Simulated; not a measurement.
# LaPb3, a composed functional: a self-consistent calculation at fixed positions

Program: an electronic-structure code (development build), plane waves with its own PAW datasets. The cell is strained, with displaced atoms. It was generated, and needn't be a real material.

## Input

Lengths are in Å, energies in eV and positions fractional. Keys for the starting density, mixing and convergence are left out.

```yaml
crystal:
  lattice:
    - [5.06939, -0.013161, -0.005369]
    - [-0.013161, 5.081346, -0.013088]
    - [-0.005369, -0.013088, 5.054944]
  atoms:
    - { symbol: La, position: [0.032114, 0.9686, 0.983356] }
    - { symbol: Pb, position: [0.047949, 0.571312, 0.547994] }
    - { symbol: Pb, position: [0.559004, 0.941807, 0.512496] }
    - { symbol: Pb, position: [0.496261, 0.547154, 0.924302] }
kpoints:
  mp_grid: { grid: [2, 2, 2], shift: [0, 0, 0] }
magnetization:
  spin_polarized: false
scf:
  occupations: { method: fermi_dirac }
hamiltonian:
  pseudopotentials: { kind: paw }
  xc:
    exchange: pbe
    correlation: pbe
    exx: [{ coeff: 0.371, omega: 0.877 }, { coeff: 0.099 }]
basis:
  ecutwfc: 420
```

## Result

The hybrid ran on the mesh above. Its free energy and density were then corrected to a 4×4×4 mesh, by adding the change that a PBE run showed between the two meshes.

- Free energy: -41987.0016 eV per cell, -10496.7504 eV per atom (its zero depends on the PAW datasets)
- Valence electrons: 53
- k-points at the start of the run: 8
- Spin: not polarised

Electrons near each atom are the smooth valence density's integral over a sphere (radii in Å: La 1.40, Pb 1.40). The spheres may overlap, only waves up to 11 Å⁻¹ are summed, and the values aren't ionic charges.

| Atom | Electrons |
|---|---|
| La 1 | 8.17 |
| Pb 2 | 12.13 |
| Pb 3 | 12.08 |
| Pb 4 | 12.10 |

Long-wave Fourier components of the smooth valence density, as its integral over the cell times exp(-iG·r), in electrons:

| h k l | d, Å | Re | Im |
|---|---|---|---|
| 0 1 0 | 5.081 | -3.00 | 13.3 |
| 1 0 0 | 5.069 | -3.56 | -0.99 |
| 0 0 1 | 5.055 | -4.42 | 9.87 |
| 1 -1 0 | 3.598 | -2.28 | 5.39 |
| 0 1 -1 | 3.593 | -0.47 | 1.58 |
| 1 0 -1 | 3.583 | -3.49 | -0.26 |
| 1 1 0 | 3.579 | -1.71 | 3.72 |
| 1 0 1 | 3.576 | -2.07 | -3.49 |
| 0 1 1 | 3.574 | -5.89 | -8.41 |
| 1 -1 1 | 2.934 | 21.0 | -2.32 |
| 1 -1 -1 | 2.928 | 22.7 | -4.24 |
| 1 1 -1 | 2.928 | 23.0 | -8.01 |
| 1 1 1 | 2.914 | 21.5 | -5.03 |
| 0 2 0 | 2.541 | 16.1 | -2.93 |

This state isn't known to be the ground state.
